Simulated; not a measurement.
# Gd2Te2Er2, PBE: a self-consistent calculation at fixed positions

Program: an electronic-structure code (development build), plane waves with its own PAW datasets. The cell is a known structure type with other elements put in, at an estimated volume. It was generated, and needn't be a real material.

## Input

Lengths are in Å, energies in eV and positions fractional. Keys for the starting density, mixing and convergence are left out.

```yaml
crystal:
  lattice:
    - [0.0, 4.56136415, 0.0]
    - [4.56136415, 0.0, 0.0]
    - [2.28068257, 2.28068257, -8.67803255]
  atoms:
    - { symbol: Gd, position: [0.3252, 0.3252, 0.3496] }
    - { symbol: Gd, position: [0.6748, 0.6748, 0.6504] }
    - { symbol: Te, position: [0.1214, 0.1214, 0.7572] }
    - { symbol: Te, position: [0.8786, 0.8786, 0.2428] }
    - { symbol: Er, position: [0.0, 0.5, 0.0] }
    - { symbol: Er, position: [0.5, 0.0, 0.0] }
kpoints:
  mp_grid: { grid: [4, 4, 2], shift: [0.0, 0.0, 0.5] }
magnetization:
  spin_polarized: true
scf:
  occupations: { method: fermi_dirac }
hamiltonian:
  pseudopotentials: { kind: paw }
  xc: pbe
basis:
  ecutwfc: 420
```

## Result

- Free energy: -56803.7758 eV per cell, -9467.2960 eV per atom (its zero depends on the PAW datasets)
- Energy extrapolated to zero smearing: -56803.5085 eV per cell
- Valence electrons: 112
- k-points at the start of the run: 10
- Spin: collinear
- Total spin moment of the cell: about 19.7 μB

Electrons near each atom are the smooth valence density's integral over a sphere (radii in Å: Gd 1.40, Te 1.40, Er 1.40). The spheres may overlap, only waves up to 11 Å⁻¹ are summed, and the values aren't ionic charges. The spin moments are the program's own, from other spheres that don't overlap.

| Atom | Electrons | Spin moment, μB |
|---|---|---|
| Gd 1 | 15.66 | 7.03 |
| Gd 2 | 15.66 | 7.03 |
| Te 3 | 14.21 | -0.03 |
| Te 4 | 14.21 | -0.03 |
| Er 5 | 20.07 | 2.46 |
| Er 6 | 20.07 | 2.46 |

Long-wave Fourier components of the smooth valence density, as its integral over the cell times exp(-iG·r), in electrons:

| h k l | d, Å | Re | Im |
|---|---|---|---|
| 0 0 1 | 8.678 | 23.3 | 0.00 |
| 0 1 0 | 4.412 | 5.25 | 0.00 |
| 0 1 1 | 4.412 | 5.25 | 0.00 |
| 1 0 0 | 4.412 | 5.25 | 0.00 |
| 1 0 1 | 4.412 | 5.25 | 0.00 |
| 0 0 2 | 4.339 | 2.70 | 0.00 |
| 0 1 2 | 3.582 | 9.24 | 0.00 |
| 0 1 -1 | 3.582 | 9.23 | 0.00 |
| 1 0 2 | 3.582 | 9.24 | 0.00 |
| 1 0 -1 | 3.582 | 9.23 | 0.00 |
| 1 1 1 | 3.225 | 11.8 | 0.00 |
| 1 -1 0 | 3.225 | 11.8 | 0.00 |
| 1 1 0 | 3.023 | -40.4 | 0.00 |
| 1 1 2 | 3.023 | -40.4 | 0.00 |

This state isn't known to be the ground state. An open f shell has many self-consistent states, and a run often ends in a higher one.
